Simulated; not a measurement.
# Ga4Cl8H4, r2SCAN: a self-consistent calculation at fixed positions

Program: an electronic-structure code (development build), plane waves with its own PAW datasets. The cell is a known structure type with other elements put in, at an estimated volume, with no exact symmetry. It was generated, and needn't be a real material.

## Input

Lengths are in Å, energies in eV and positions fractional. Keys for the starting density, mixing and convergence are left out.

```yaml
crystal:
  lattice:
    - [6.20685468, -0.00236611, -0.00191518]
    - [3.10570356, -5.95816905, -0.00113485]
    - [0.61085617, -0.00052625, -9.87528475]
  atoms:
    - { symbol: Ga, position: [0.326201, 0.744186, 0.420529] }
    - { symbol: Ga, position: [0.926228, 0.73254, 0.078245] }
    - { symbol: Ga, position: [0.670878, 0.264685, 0.578236] }
    - { symbol: Ga, position: [0.074315, 0.258627, 0.91945] }
    - { symbol: Cl, position: [0.964715, 0.782328, 0.41827] }
    - { symbol: Cl, position: [0.261031, 0.771807, 0.082254] }
    - { symbol: Cl, position: [0.033338, 0.232993, 0.579258] }
    - { symbol: Cl, position: [0.747365, 0.220277, 0.922874] }
    - { symbol: Cl, position: [0.445502, 0.636549, 0.643478] }
    - { symbol: Cl, position: [0.912937, 0.637474, 0.856498] }
    - { symbol: Cl, position: [0.567356, 0.361846, 0.357406] }
    - { symbol: Cl, position: [0.081445, 0.360838, 0.140288] }
    - { symbol: H, position: [0.420708, 0.874368, 0.36959] }
    - { symbol: H, position: [0.69886, 0.880614, 0.131063] }
    - { symbol: H, position: [0.581293, 0.114966, 0.632874] }
    - { symbol: H, position: [0.296635, 0.120375, 0.865916] }
kpoints:
  mp_grid: { grid: [4, 3, 2], shift: [0.5, 0.5, 0.5] }
magnetization:
  spin_polarized: false
scf:
  occupations: { method: fermi_dirac }
  lower_state_search: "off"
hamiltonian:
  pseudopotentials: { kind: paw }
  xc: r2scan
basis:
  ecutwfc: 500
```

## Result

- Free energy: -23906.2046 eV per cell, -1494.1378 eV per atom (its zero depends on the PAW datasets)
- Energy extrapolated to zero smearing: -23906.2046 eV per cell
- Valence electrons: 112
- k-points at the start of the run: 12
- Spin: not polarised

Electrons near each atom are the smooth valence density's integral over a sphere (radii in Å: Ga 1.40, Cl 1.28, H 0.66). The spheres may overlap, only waves up to 11 Å⁻¹ are summed, and the values aren't ionic charges.

| Atom | Electrons |
|---|---|
| Ga 1 | 12.48 |
| Ga 2 | 12.43 |
| Ga 3 | 12.43 |
| Ga 4 | 12.50 |
| Cl 5 | 6.27 |
| Cl 6 | 6.24 |
| Cl 7 | 6.26 |
| Cl 8 | 6.26 |
| Cl 9 | 6.26 |
| Cl 10 | 6.26 |
| Cl 11 | 6.26 |
| Cl 12 | 6.27 |
| H 13 | 0.81 |
| H 14 | 0.77 |
| H 15 | 0.73 |
| H 16 | 0.80 |

Long-wave Fourier components of the smooth valence density, as its integral over the cell times exp(-iG·r), in electrons:

| h k l | d, Å | Re | Im |
|---|---|---|---|
| 0 0 1 | 9.875 | 0.06 | -0.07 |
| 0 1 0 | 5.957 | -12.2 | -0.10 |
| 1 1 0 | 5.498 | 16.6 | -1.31 |
| 1 0 0 | 5.495 | 17.4 | 0.56 |
| 0 1 1 | 5.101 | 19.9 | -0.20 |
| 0 1 -1 | 5.101 | -20.4 | 0.30 |
| 0 0 2 | 4.938 | 30.5 | 0.12 |
| 1 1 1 | 4.920 | -21.1 | -0.32 |
| 1 0 1 | 4.918 | 20.1 | -0.10 |
| 1 1 -1 | 4.695 | -39.2 | 0.65 |
| 1 0 -1 | 4.693 | 37.5 | -0.11 |
| 0 1 2 | 3.802 | 2.14 | 1.03 |
| 0 1 -2 | 3.801 | 2.22 | -1.83 |
| 1 1 2 | 3.779 | 16.4 | 0.47 |

This state isn't known to be the ground state.
